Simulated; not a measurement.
# Zn2Al3InO8, r2SCAN: a self-consistent calculation at fixed positions

Program: an electronic-structure code (development build), plane waves with its own PAW datasets. The cell is a crystal's, with a point defect. It was generated, and needn't be a real material.

## Input

Lengths are in Å, energies in eV and positions fractional. Keys for the starting density, mixing and convergence are left out.

```yaml
crystal:
  lattice:
    - [-0.005809, 4.18681, 4.139908]
    - [4.137214, -0.003311, 4.137411]
    - [4.159267, 4.206365, -0.025365]
  atoms:
    - { symbol: Zn, position: [0.116219, 0.107101, 0.133582] }
    - { symbol: Zn, position: [0.889083, 0.84212, 0.900624] }
    - { symbol: Al, position: [0.528163, 0.493831, 0.491683] }
    - { symbol: In, position: [0.989372, 0.492261, 0.509944] }
    - { symbol: Al, position: [0.458913, 0.485865, 0.033983] }
    - { symbol: Al, position: [0.499089, 0.023992, 0.493592] }
    - { symbol: O, position: [0.276309, 0.247871, 0.298262] }
    - { symbol: O, position: [0.301339, 0.729016, 0.752646] }
    - { symbol: O, position: [0.246579, 0.259264, 0.709818] }
    - { symbol: O, position: [0.758266, 0.255569, 0.73678] }
    - { symbol: O, position: [0.731584, 0.273042, 0.237499] }
    - { symbol: O, position: [0.750172, 0.726534, 0.72641] }
    - { symbol: O, position: [0.248985, 0.698798, 0.225394] }
    - { symbol: O, position: [0.746409, 0.68888, 0.326808] }
kpoints:
  mp_grid: { grid: [4, 4, 4], shift: [0.0, 0.0, 0.5] }
magnetization:
  spin_polarized: false
scf:
  occupations: { method: gaussian, width: 0.0112 }
  lower_state_search: "off"
hamiltonian:
  pseudopotentials: { kind: paw }
  xc: r2scan
basis:
  ecutwfc: 500
```

## Result

- Free energy: -18441.3629 eV per cell, -1317.2402 eV per atom (its zero depends on the PAW datasets)
- Energy extrapolated to zero smearing: -18441.3629 eV per cell
- Valence electrons: 94
- k-points at the start of the run: 32
- Spin: not polarised

Electrons near each atom are the smooth valence density's integral over a sphere (radii in Å: Zn 1.40, Al 1.40, In 1.40, O 0.95). The spheres may overlap, only waves up to 11 Å⁻¹ are summed, and the values aren't ionic charges.

| Atom | Electrons |
|---|---|
| Zn 1 | 11.62 |
| Zn 2 | 11.53 |
| Al 3 | 3.21 |
| In 4 | 13.45 |
| Al 5 | 4.05 |
| Al 6 | 3.43 |
| O 7 | 6.00 |
| O 8 | 5.81 |
| O 9 | 5.87 |
| O 10 | 5.83 |
| O 11 | 5.83 |
| O 12 | 5.85 |
| O 13 | 5.94 |
| O 14 | 6.01 |

Long-wave Fourier components of the smooth valence density, as its integral over the cell times exp(-iG·r), in electrons:

| h k l | d, Å | Re | Im |
|---|---|---|---|
| 0 0 1 | 4.837 | -2.01 | -0.55 |
| 1 0 0 | 4.807 | 18.2 | 0.64 |
| 0 1 0 | 4.803 | -4.61 | 0.60 |
| 1 1 1 | 4.798 | 7.95 | 0.51 |
| 1 0 1 | 4.198 | -6.53 | -1.54 |
| 1 1 0 | 4.151 | -7.73 | -2.39 |
| 0 1 1 | 4.151 | 8.23 | 3.23 |
| 0 1 -1 | 2.960 | 24.6 | 3.96 |
| 1 1 2 | 2.958 | -25.3 | -3.03 |
| 1 -1 0 | 2.946 | 9.64 | -3.57 |
| 1 0 -1 | 2.945 | 10.3 | -1.10 |
| 2 1 1 | 2.944 | -10.5 | -5.34 |
| 1 2 1 | 2.925 | -25.2 | -2.43 |
| 1 0 2 | 2.534 | -2.02 | 1.61 |

This state isn't known to be the ground state.
